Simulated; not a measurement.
# In2Ta2Se4, PBE: a self-consistent calculation at fixed positions

Program: an electronic-structure code (development build), plane waves with its own PAW datasets. The cell is a known structure type with other elements put in, at an estimated volume. It was generated, and needn't be a real material.

## Input

Lengths are in Å, energies in eV and positions fractional. Keys for the starting density, mixing and convergence are left out.

```yaml
crystal:
  lattice:
    - [-3.825953, 3.825953, 3.244124]
    - [3.825953, -3.825953, 3.244124]
    - [3.825953, 3.825953, -3.244124]
  atoms:
    - { symbol: In, position: [0.75, 0.25, 0.5] }
    - { symbol: In, position: [0.25, 0.75, 0.5] }
    - { symbol: Ta, position: [0.25, 0.25, 0.0] }
    - { symbol: Ta, position: [0.75, 0.75, 0.0] }
    - { symbol: Se, position: [0.6714, 0.1714, 0.8428] }
    - { symbol: Se, position: [0.1714, 0.3286, 0.5] }
    - { symbol: Se, position: [0.3286, 0.8286, 0.1572] }
    - { symbol: Se, position: [0.8286, 0.6714, 0.5] }
kpoints:
  mp_grid: { grid: [4, 4, 4], shift: [0.5, 0.5, 0.5] }
magnetization:
  spin_polarized: false
scf:
  occupations: { method: fermi_dirac }
  lower_state_search: "off"
hamiltonian:
  pseudopotentials: { kind: paw }
  xc: pbe
basis:
  ecutwfc: 420
```

## Result

- Free energy: -52930.4117 eV per cell, -6616.3015 eV per atom (its zero depends on the PAW datasets)
- Energy extrapolated to zero smearing: -52930.2553 eV per cell
- Valence electrons: 116
- k-points at the start of the run: 11
- Spin: not polarised

Electrons near each atom are the smooth valence density's integral over a sphere (radii in Å: In 1.40, Ta 1.40, Se 1.40). The spheres may overlap, only waves up to 11 Å⁻¹ are summed, and the values aren't ionic charges.

| Atom | Electrons |
|---|---|
| In 1 | 11.80 |
| In 2 | 11.80 |
| Ta 3 | 10.73 |
| Ta 4 | 10.73 |
| Se 5 | 15.10 |
| Se 6 | 15.10 |
| Se 7 | 15.10 |
| Se 8 | 15.10 |

Long-wave Fourier components of the smooth valence density, as the integral over the cell of the density times exp(-iG·r), in electrons:

| h k l | d, Å | Re | Im |
|---|---|---|---|
| 0 0 1 | 5.411 | -13.4 | 0.00 |
| 1 -1 0 | 5.411 | -13.4 | 0.00 |
| 1 -1 1 | 3.826 | 7.20 | 0.00 |
| 1 -1 -1 | 3.826 | 7.20 | 0.00 |
| 1 1 -1 | 3.244 | 15.8 | 0.00 |
| 0 1 1 | 3.027 | 32.2 | 0.00 |
| 0 1 -2 | 3.027 | -32.2 | 0.00 |
| 1 0 1 | 3.027 | -32.2 | 0.00 |
| 1 0 -2 | 3.027 | 32.2 | 0.00 |
| 1 -2 0 | 3.027 | -32.2 | 0.00 |
| 1 -2 1 | 3.027 | 32.2 | 0.00 |
| 2 -1 0 | 3.027 | 32.2 | 0.00 |
| 2 -1 -1 | 3.027 | -32.2 | 0.00 |
| 0 2 -1 | 2.782 | -6.83 | 0.00 |

This state isn't known to be the ground state.
